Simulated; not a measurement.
# Nb8S8, RPBE: a self-consistent calculation at fixed positions

Program: an electronic-structure code (development build), plane waves with its own PAW datasets. The cell is a known structure type with other elements put in, at an estimated volume. It was generated, and needn't be a real material.

## Input

Lengths are in Å, energies in eV and positions fractional. Keys for the starting density, mixing and convergence are left out.

```yaml
crystal:
  lattice:
    - [3.87287, 0.0, 0.0]
    - [-1.936435, 3.354007, 0.0]
    - [0.0, 0.0, 25.305456]
  atoms:
    - { symbol: Nb, position: [0.0, 0.0, 0.0] }
    - { symbol: Nb, position: [0.0, 0.0, 0.5] }
    - { symbol: Nb, position: [0.33333, 0.66667, 0.125] }
    - { symbol: Nb, position: [0.66666, 0.33333, 0.625] }
    - { symbol: Nb, position: [0.33333, 0.66667, 0.375] }
    - { symbol: Nb, position: [0.66666, 0.33333, 0.875] }
    - { symbol: Nb, position: [0.33333, 0.66667, 0.75] }
    - { symbol: Nb, position: [0.66666, 0.33333, 0.25] }
    - { symbol: S, position: [0.0, 0.0, 0.0938] }
    - { symbol: S, position: [0.0, 0.0, 0.5938] }
    - { symbol: S, position: [0.33333, 0.66667, 0.2188] }
    - { symbol: S, position: [0.66666, 0.33333, 0.7188] }
    - { symbol: S, position: [0.33333, 0.66667, 0.4688] }
    - { symbol: S, position: [0.66666, 0.33333, 0.9688] }
    - { symbol: S, position: [0.33333, 0.66667, 0.8438] }
    - { symbol: S, position: [0.66666, 0.33333, 0.3438] }
kpoints:
  mp_grid: { grid: [5, 5, 1], shift: [0.0, 0.0, 0.5] }
magnetization:
  spin_polarized: false
scf:
  occupations: { method: fermi_dirac }
  lower_state_search: "off"
hamiltonian:
  pseudopotentials: { kind: paw }
  xc: rpbe
basis:
  ecutwfc: 420
```

## Result

- Free energy: -43722.6352 eV per cell, -2732.6647 eV per atom (its zero depends on the PAW datasets)
- Energy extrapolated to zero smearing: -43722.3023 eV per cell
- Valence electrons: 152
- k-points at the start of the run: 5
- Spin: not polarised

Electrons near each atom are the smooth valence density's integral over a sphere (radii in Å: Nb 1.40, S 1.32). The spheres may overlap, only waves up to 11 Å⁻¹ are summed, and the values aren't ionic charges.

| Atom | Electrons |
|---|---|
| Nb 1 | 11.54 |
| Nb 2 | 11.54 |
| Nb 3 | 11.54 |
| Nb 4 | 11.54 |
| Nb 5 | 11.54 |
| Nb 6 | 11.54 |
| Nb 7 | 11.55 |
| Nb 8 | 11.55 |
| S 9 | 5.82 |
| S 10 | 5.82 |
| S 11 | 5.82 |
| S 12 | 5.82 |
| S 13 | 5.82 |
| S 14 | 5.82 |
| S 15 | 5.82 |
| S 16 | 5.82 |

Long-wave Fourier components of the smooth valence density, as the integral over the cell of the density times exp(-iG·r), in electrons:

| h k l | d, Å | Re | Im |
|---|---|---|---|
| 0 1 0 | 3.354 | -10.7 | 0.00 |
| 1 0 0 | 3.354 | -10.7 | 0.00 |
| 1 -1 0 | 3.354 | -10.7 | 0.00 |
| 0 1 1 | 3.325 | 7.24 | -1.22 |
| 0 1 -1 | 3.325 | -7.24 | -1.22 |
| 1 0 1 | 3.325 | -7.24 | 1.22 |
| 1 0 -1 | 3.325 | 7.24 | 1.22 |
| 1 -1 1 | 3.325 | 7.24 | -1.22 |
| 1 -1 -1 | 3.325 | -7.24 | -1.22 |
| 0 1 2 | 3.242 | 25.5 | -8.24 |
| 0 1 -2 | 3.242 | 25.5 | 8.24 |
| 1 0 2 | 3.242 | 25.5 | -8.24 |
| 1 0 -2 | 3.242 | 25.5 | 8.24 |
| 1 -1 2 | 3.242 | 25.5 | -8.24 |

This state isn't known to be the ground state.
